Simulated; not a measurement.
# Cl5, r2SCAN: a self-consistent calculation at fixed positions

Program: an electronic-structure code (development build), plane waves with its own PAW datasets. The system is an isolated atom, molecule or cluster in a periodic box.

## Input

Lengths are in Å, energies in eV and positions fractional. Keys for the starting density, mixing and convergence are left out.

```yaml
crystal:
  lattice:
    - [12.968295, 0.0, 0.0]
    - [0.0, 12.968295, 0.0]
    - [0.0, 0.0, 12.968295]
  atoms:
    - { symbol: Cl, position: [0.5, 0.5, 0.5] }
    - { symbol: Cl, position: [0.585043173, 0.585043173, 0.585043173] }
    - { symbol: Cl, position: [0.585043173, 0.414956827, 0.414956827] }
    - { symbol: Cl, position: [0.414956827, 0.585043173, 0.414956827] }
    - { symbol: Cl, position: [0.414956827, 0.414956827, 0.585043173] }
kpoints:
  mp_grid: { grid: [1, 1, 1], shift: [0.0, 0.0, 0.0] }
magnetization:
  spin_polarized: true
scf:
  occupations: { method: fermi_dirac }
hamiltonian:
  pseudopotentials: { kind: paw }
  xc: r2scan
basis:
  ecutwfc: 500
```

## Result

- Free energy: -5409.6535 eV per cell, -1081.9307 eV per atom (its zero depends on the PAW datasets)
- Energy extrapolated to zero smearing: -5409.5567 eV per cell
- Valence electrons: 35
- k-points at the start of the run: 1
- Spin: collinear
- Total spin moment of the cell: about 1.0 μB

Electrons near each atom are the smooth valence density's integral over a sphere (radii in Å: Cl 1.28). The spheres may overlap, only waves up to 11 Å⁻¹ are summed, and the values aren't ionic charges. The spin moments are the program's own, from other spheres that don't overlap.

| Atom | Electrons | Spin moment, μB |
|---|---|---|
| Cl 1 | 7.43 | 0.28 |
| Cl 2 | 6.44 | 0.07 |
| Cl 3 | 6.44 | 0.07 |
| Cl 4 | 6.44 | 0.07 |
| Cl 5 | 6.44 | 0.07 |

Long-wave Fourier components of the smooth valence density, as its integral over the cell times exp(-iG·r), in electrons:

| h k l | d, Å | Re | Im |
|---|---|---|---|
| 0 0 1 | 12.968 | -29.8 | 0.00 |
| 0 1 0 | 12.968 | -29.8 | 0.00 |
| 1 0 0 | 12.968 | -29.8 | 0.00 |
| 0 1 1 | 9.170 | 25.5 | 0.00 |
| 0 1 -1 | 9.170 | 25.5 | 0.00 |
| 1 0 1 | 9.170 | 25.5 | 0.00 |
| 1 0 -1 | 9.170 | 25.5 | 0.00 |
| 1 1 0 | 9.170 | 25.5 | 0.00 |
| 1 -1 0 | 9.170 | 25.5 | 0.00 |
| 1 1 1 | 7.487 | -21.9 | -3.29 |
| 1 1 -1 | 7.487 | -21.9 | 3.29 |
| 1 -1 1 | 7.487 | -21.9 | 3.29 |
| 1 -1 -1 | 7.487 | -21.9 | -3.29 |
| 0 0 2 | 6.484 | 17.3 | 0.00 |

This state isn't known to be the ground state.
